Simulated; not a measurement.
# TmRh2Si2, r2SCAN: a self-consistent calculation at fixed positions

Program: an electronic-structure code (development build), plane waves with its own PAW datasets. The cell is a known structure type with other elements put in, then strained and with its atoms displaced. It was generated, and needn't be a real material.

## Input

Lengths are in Å, energies in eV and positions fractional. Keys for the starting density, mixing and convergence are left out.

```yaml
crystal:
  lattice:
    - [0.047904, 4.000232, 0.073187]
    - [4.041331, 0.047904, -0.015404]
    - [2.063191, 1.935826, -4.927242]
  atoms:
    - { symbol: Tm, position: [0.992611, 0.031522, 0.007891], spin: 2.0 }
    - { symbol: Rh, position: [0.732583, 0.25639, 0.504329], spin: -1.0 }
    - { symbol: Rh, position: [0.22488, 0.753071, 0.508366], spin: 1.0 }
    - { symbol: Si, position: [0.316068, 0.386756, 0.266389] }
    - { symbol: Si, position: [0.617319, 0.592867, 0.756052] }
kpoints:
  mp_grid: { grid: [5, 5, 4], shift: [0.5, 0.5, 0.0] }
magnetization:
  spin_polarized: true
scf:
  occupations: { method: methfessel_paxton, width: 0.0351 }
hamiltonian:
  pseudopotentials: { kind: paw }
  xc: r2scan
basis:
  ecutwfc: 500
```

## Result

- Free energy: -27036.8698 eV per cell, -5407.3740 eV per atom (its zero depends on the PAW datasets)
- Energy extrapolated to zero smearing: -27036.8698 eV per cell
- Valence electrons: 65
- k-points at the start of the run: 51
- Spin: collinear
- Total spin moment of the cell: about 1.6 μB

Electrons near each atom are the smooth valence density's integral over a sphere (radii in Å: Tm 1.40, Rh 1.40, Si 1.40). The spheres may overlap, only waves up to 11 Å⁻¹ are summed, and the values aren't ionic charges. The spin moments are the program's own, from other spheres that don't overlap.

| Atom | Electrons | Spin moment, μB |
|---|---|---|
| Tm 1 | 20.78 | 1.63 |
| Rh 2 | 16.76 | -0.01 |
| Rh 3 | 16.71 | -0.01 |
| Si 4 | 4.07 | 0.00 |
| Si 5 | 4.00 | 0.00 |

Long-wave Fourier components of the smooth valence density, as its integral over the cell times exp(-iG·r), in electrons:

| h k l | d, Å | Re | Im |
|---|---|---|---|
| 0 0 1 | 4.954 | -9.16 | 0.18 |
| 1 0 0 | 3.755 | 16.1 | 0.45 |
| 0 1 1 | 3.752 | 14.9 | -4.32 |
| 0 1 0 | 3.731 | 14.1 | -3.65 |
| 1 0 1 | 3.661 | 14.4 | -0.47 |
| 1 1 1 | 2.876 | -3.87 | -3.97 |
| 1 -1 0 | 2.808 | -3.77 | 0.58 |
| 1 0 -1 | 2.592 | 14.6 | 1.55 |
| 0 1 2 | 2.567 | 14.9 | -4.27 |
| 0 1 -1 | 2.547 | 15.1 | -1.99 |
| 1 1 0 | 2.510 | 31.7 | -0.27 |
| 1 0 2 | 2.502 | 14.6 | -0.68 |
| 0 0 2 | 2.477 | 30.2 | -2.61 |
| 1 -1 -1 | 2.476 | 30.2 | 7.51 |

This state isn't known to be the ground state. An open f shell has many self-consistent states, and a run often ends in a higher one.
